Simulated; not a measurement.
# Li2K, r2SCAN: a self-consistent calculation at fixed positions

Program: an electronic-structure code (development build), plane waves with its own PAW datasets. The cell is a crystal's, with a point defect. It was generated, and needn't be a real material.

## Input

Lengths are in Å, energies in eV and positions fractional. Keys for the starting density, mixing and convergence are left out.

```yaml
crystal:
  lattice:
    - [1.986494, 3.455494, -0.023033]
    - [-1.942548, 3.430121, -0.008291]
    - [-0.039558, -2.325761, 6.654874]
  atoms:
    - { symbol: Li, position: [0.26605, 0.264367, 0.758623] }
    - { symbol: Li, position: [0.748618, 0.755192, 0.223897] }
    - { symbol: K, position: [0.525368, 0.481948, 0.496836] }
kpoints:
  mp_grid: { grid: [5, 5, 3], shift: [0.0, 0.5, 0.0] }
magnetization:
  spin_polarized: false
scf:
  occupations: { method: fermi_dirac }
  lower_state_search: "off"
hamiltonian:
  pseudopotentials: { kind: paw }
  xc: r2scan
basis:
  ecutwfc: 500
```

## Result

- Free energy: -1950.6010 eV per cell, -650.2003 eV per atom (its zero depends on the PAW datasets)
- Energy extrapolated to zero smearing: -1950.5801 eV per cell
- Valence electrons: 15
- k-points at the start of the run: 38
- Spin: not polarised

Electrons near each atom are the smooth valence density's integral over a sphere (radii in Å: Li 1.40, K 1.40). The spheres may overlap, only waves up to 11 Å⁻¹ are summed, and the values aren't ionic charges.

| Atom | Electrons |
|---|---|
| Li 1 | 2.37 |
| Li 2 | 2.36 |
| K 3 | 7.93 |

Long-wave Fourier components of the smooth valence density, as its integral over the cell times exp(-iG·r), in electrons:

| h k l | d, Å | Re | Im |
|---|---|---|---|
| 0 0 1 | 6.644 | -7.04 | -0.12 |
| 1 1 -1 | 3.397 | -5.47 | 0.37 |
| 1 0 0 | 3.375 | -5.50 | 0.86 |
| 0 1 0 | 3.347 | -5.41 | -0.60 |
| 0 0 2 | 3.322 | 1.90 | -0.17 |
| 1 0 -1 | 3.255 | 1.65 | -0.58 |
| 1 1 0 | 3.245 | 1.74 | 0.14 |
| 0 1 -1 | 3.211 | 1.71 | 0.90 |
| 1 1 -2 | 2.844 | 8.03 | -1.13 |
| 1 0 1 | 2.812 | 8.00 | -0.62 |
| 0 1 1 | 2.808 | 8.01 | 0.60 |
| 1 0 -2 | 2.615 | -4.82 | 0.95 |
| 1 1 1 | 2.594 | -4.97 | 0.15 |
| 0 1 -2 | 2.582 | -4.92 | -0.22 |

This state isn't known to be the ground state.
